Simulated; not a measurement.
# Cu4Sn2S6, PBEsol: a self-consistent calculation at fixed positions

Program: an electronic-structure code (development build), plane waves with its own PAW datasets. The cell is strained, with displaced atoms. It was generated, and needn't be a real material.

## Input

Lengths are in Å, energies in eV and positions fractional. Keys for the starting density, mixing and convergence are left out.

```yaml
crystal:
  lattice:
    - [3.286119, 5.700416, 0.000909]
    - [3.309849, -5.714121, 0.009784]
    - [2.193926, 0.000253, -6.200007]
  atoms:
    - { symbol: Cu, position: [0.093429, 0.934353, 0.970679] }
    - { symbol: Cu, position: [0.949042, 0.116745, 0.458882] }
    - { symbol: Cu, position: [0.744116, 0.236219, 0.968699] }
    - { symbol: Cu, position: [0.278041, 0.764642, 0.451695] }
    - { symbol: Sn, position: [0.41445, 0.600277, 0.938242] }
    - { symbol: Sn, position: [0.597964, 0.44723, 0.451473] }
    - { symbol: S, position: [0.83455, 0.991391, 0.841651] }
    - { symbol: S, position: [0.032233, 0.828525, 0.331202] }
    - { symbol: S, position: [0.66011, 0.139015, 0.322328] }
    - { symbol: S, position: [0.105214, 0.66683, 0.849157] }
    - { symbol: S, position: [0.482913, 0.311937, 0.839122] }
    - { symbol: S, position: [0.298464, 0.450641, 0.368306] }
kpoints:
  mp_grid: { grid: [4, 4, 3], shift: [0.0, 0.0, 0.0] }
magnetization:
  spin_polarized: false
scf:
  occupations: { method: tetrahedron }
  lower_state_search: "off"
hamiltonian:
  pseudopotentials: { kind: paw }
  xc: pbesol
basis:
  ecutwfc: 420
```

## Result

- Free energy: -43566.4656 eV per cell, -3630.5388 eV per atom (its zero depends on the PAW datasets)
- Valence electrons: 140
- k-points at the start of the run: 26
- Spin: not polarised

Electrons near each atom are the smooth valence density's integral over a sphere (radii in Å: Cu 1.40, Sn 1.40, S 1.32). The spheres may overlap, only waves up to 11 Å⁻¹ are summed, and the values aren't ionic charges.

| Atom | Electrons |
|---|---|
| Cu 1 | 19.09 |
| Cu 2 | 18.82 |
| Cu 3 | 18.86 |
| Cu 4 | 18.84 |
| Sn 5 | 12.34 |
| Sn 6 | 12.55 |
| S 7 | 5.45 |
| S 8 | 5.48 |
| S 9 | 5.44 |
| S 10 | 5.47 |
| S 11 | 5.52 |
| S 12 | 5.70 |

Long-wave Fourier components of the smooth valence density, as its integral over the cell times exp(-iG·r), in electrons:

| h k l | d, Å | Re | Im |
|---|---|---|---|
| 0 0 1 | 6.204 | 0.66 | -2.26 |
| 1 -1 0 | 5.707 | -5.70 | 2.00 |
| 0 1 0 | 5.473 | 13.3 | -2.49 |
| 1 0 0 | 5.453 | 10.3 | -3.86 |
| 0 1 1 | 4.868 | 5.70 | -6.55 |
| 1 0 1 | 4.858 | -1.19 | 7.56 |
| 1 -1 1 | 4.203 | -0.62 | -10.5 |
| 1 -1 -1 | 4.197 | -3.17 | -15.0 |
| 0 1 -1 | 3.615 | 4.33 | -4.04 |
| 1 0 -1 | 3.607 | 3.13 | 9.93 |
| 1 -2 0 | 3.252 | -6.19 | 1.61 |
| 1 1 1 | 3.246 | -1.12 | 9.00 |
| 2 -1 0 | 3.240 | 4.91 | -2.80 |
| 0 1 2 | 3.116 | 9.92 | -0.46 |

This state isn't known to be the ground state.
